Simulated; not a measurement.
# SmO, PBE +U with spin-orbit coupling: a self-consistent calculation at fixed positions

Program: an electronic-structure code (development build), plane waves with its own PAW datasets. The cell is a known structure type with other elements put in, at an estimated volume. It was generated, and needn't be a real material.

## Input

Lengths are in Å, energies in eV and positions fractional. Keys for the starting density, mixing and convergence are left out.

```yaml
crystal:
  lattice:
    - [0.0, 2.57621426, 2.57621426]
    - [2.57621426, 0.0, 2.57621426]
    - [2.57621426, 2.57621426, 0.0]
  atoms:
    - { symbol: Sm, position: [0.0, 0.0, 0.0] }
    - { symbol: O, position: [0.5, 0.5, 0.5] }
kpoints:
  mp_grid: { grid: [6, 6, 6], shift: [0.0, 0.0, 0.0] }
magnetization:
  noncollinear: true
  spin_orbit: true
scf:
  occupations: { method: fermi_dirac }
hamiltonian:
  pseudopotentials: { kind: paw_fr }
  xc: pbe
  hubbard:
    projectors: all-electron-ortho-atomic
    sites: [{ species: Sm, l: f, u_eff: 4.73 }]
    double_counting: amf
basis:
  ecutwfc: 420
```

## Result

- Free energy: -8826.8400 eV per cell, -4413.4200 eV per atom (its zero depends on the PAW datasets)
- Energy extrapolated to zero smearing: -8826.8273 eV per cell
- Valence electrons: 22
- k-points at the start of the run: 16
- Spin: spinor wavefunctions, with every site's spin moment under 0.01 μB

Electrons near each atom are the smooth valence density's integral over a sphere (radii in Å: Sm 1.40, O 0.95). The spheres may overlap, only waves up to 11 Å⁻¹ are summed, and the values aren't ionic charges.

| Atom | Electrons |
|---|---|
| Sm 1 | 13.84 |
| O 2 | 5.60 |

Eigenvalues of the Hubbard occupation matrices (spin and orbital together):

- Sm 1 4f: 0.00 0.00 0.01 0.01 0.01 0.01 0.01 0.01 0.97 0.97 0.97 0.97 0.97 0.97

Long-wave Fourier components of the smooth valence density, as its integral over the cell times exp(-iG·r), in electrons:

| h k l | d, Å | Re | Im |
|---|---|---|---|
| 0 0 1 | 2.975 | 4.25 | 0.00 |
| 0 1 0 | 2.975 | 4.25 | 0.00 |
| 1 0 0 | 2.975 | 4.25 | 0.00 |
| 1 1 1 | 2.975 | 4.25 | 0.00 |
| 0 1 1 | 2.576 | 11.6 | 0.00 |
| 1 0 1 | 2.576 | 11.6 | 0.00 |
| 1 1 0 | 2.576 | 11.6 | 0.00 |
| 0 1 -1 | 1.822 | 6.92 | 0.00 |
| 1 0 -1 | 1.822 | 6.92 | 0.00 |
| 1 1 2 | 1.822 | 6.92 | 0.00 |
| 1 2 1 | 1.822 | 6.92 | 0.00 |
| 1 -1 0 | 1.822 | 6.92 | 0.00 |
| 2 1 1 | 1.822 | 6.92 | 0.00 |
| 0 1 2 | 1.554 | 1.11 | 0.00 |

A later search on this cell and these settings reached a state 676 meV per atom lower, so the state above isn't the ground state. An open f shell has many self-consistent states, and a run often ends in a higher one.
